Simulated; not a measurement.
# Ga8Bi2Na6, r2SCAN: a self-consistent calculation at fixed positions

Program: an electronic-structure code (development build), plane waves with its own PAW datasets. The cell is a known structure type with other elements put in, at an estimated volume. It was generated, and needn't be a real material.

## Input

Lengths are in Å, energies in eV and positions fractional. Keys for the starting density, mixing and convergence are left out.

```yaml
crystal:
  lattice:
    - [6.442763, 0.0, 0.0]
    - [0.0, 7.348108, 0.0]
    - [-2.103604, 0.0, 5.842975]
  atoms:
    - { symbol: Ga, position: [0.203, 0.103, 0.0] }
    - { symbol: Ga, position: [0.797, 0.103, 0.5] }
    - { symbol: Ga, position: [0.797, 0.897, 0.0] }
    - { symbol: Ga, position: [0.203, 0.897, 0.5] }
    - { symbol: Bi, position: [0.0, 0.136, 0.25] }
    - { symbol: Bi, position: [0.0, 0.864, 0.75] }
    - { symbol: Ga, position: [0.232, 0.342, 0.471] }
    - { symbol: Ga, position: [0.768, 0.342, 0.029] }
    - { symbol: Ga, position: [0.768, 0.658, 0.529] }
    - { symbol: Ga, position: [0.232, 0.658, 0.971] }
    - { symbol: Na, position: [0.0, 0.619, 0.25] }
    - { symbol: Na, position: [0.0, 0.381, 0.75] }
    - { symbol: Na, position: [0.5, 0.874, 0.25] }
    - { symbol: Na, position: [0.5, 0.126, 0.75] }
    - { symbol: Na, position: [0.5, 0.394, 0.25] }
    - { symbol: Na, position: [0.5, 0.606, 0.75] }
kpoints:
  mp_grid: { grid: [3, 3, 3], shift: [0.0, 0.5, 0.5] }
magnetization:
  spin_polarized: false
scf:
  occupations: { method: fermi_dirac }
  lower_state_search: "off"
hamiltonian:
  pseudopotentials: { kind: paw }
  xc: r2scan
basis:
  ecutwfc: 500
```

## Result

- Free energy: -64054.0956 eV per cell, -4003.3810 eV per atom (its zero depends on the PAW datasets)
- Energy extrapolated to zero smearing: -64054.0126 eV per cell
- Valence electrons: 188
- k-points at the start of the run: 10
- Spin: not polarised

Electrons near each atom are the smooth valence density's integral over a sphere (radii in Å: Ga 1.40, Bi 1.40, Na 1.40). The spheres may overlap, only waves up to 11 Å⁻¹ are summed, and the values aren't ionic charges.

| Atom | Electrons |
|---|---|
| Ga 1 | 12.45 |
| Ga 2 | 12.45 |
| Ga 3 | 12.45 |
| Ga 4 | 12.45 |
| Bi 5 | 13.85 |
| Bi 6 | 13.85 |
| Ga 7 | 12.39 |
| Ga 8 | 12.39 |
| Ga 9 | 12.39 |
| Ga 10 | 12.39 |
| Na 11 | 8.75 |
| Na 12 | 8.75 |
| Na 13 | 8.68 |
| Na 14 | 8.68 |
| Na 15 | 8.52 |
| Na 16 | 8.52 |

Long-wave Fourier components of the smooth valence density, as its integral over the cell times exp(-iG·r), in electrons:

| h k l | d, Å | Re | Im |
|---|---|---|---|
| 0 1 0 | 7.348 | 15.7 | 0.00 |
| 1 0 0 | 6.062 | 27.5 | 0.00 |
| 1 1 0 | 4.676 | 12.1 | 0.00 |
| 1 -1 0 | 4.676 | 12.1 | 0.00 |
| 0 1 1 | 4.573 | -11.3 | 0.00 |
| 0 1 -1 | 4.573 | 11.3 | 0.00 |
| 1 1 -1 | 4.230 | 18.0 | 0.00 |
| 1 -1 -1 | 4.230 | -18.0 | 0.00 |
| 0 2 0 | 3.674 | -3.53 | 0.00 |
| 1 1 1 | 3.259 | 3.63 | 0.00 |
| 1 -1 1 | 3.259 | -3.63 | 0.00 |
| 1 2 0 | 3.142 | -2.98 | 0.00 |
| 1 -2 0 | 3.142 | -2.98 | 0.00 |
| 0 2 1 | 3.110 | 2.97 | 0.00 |

This state isn't known to be the ground state.
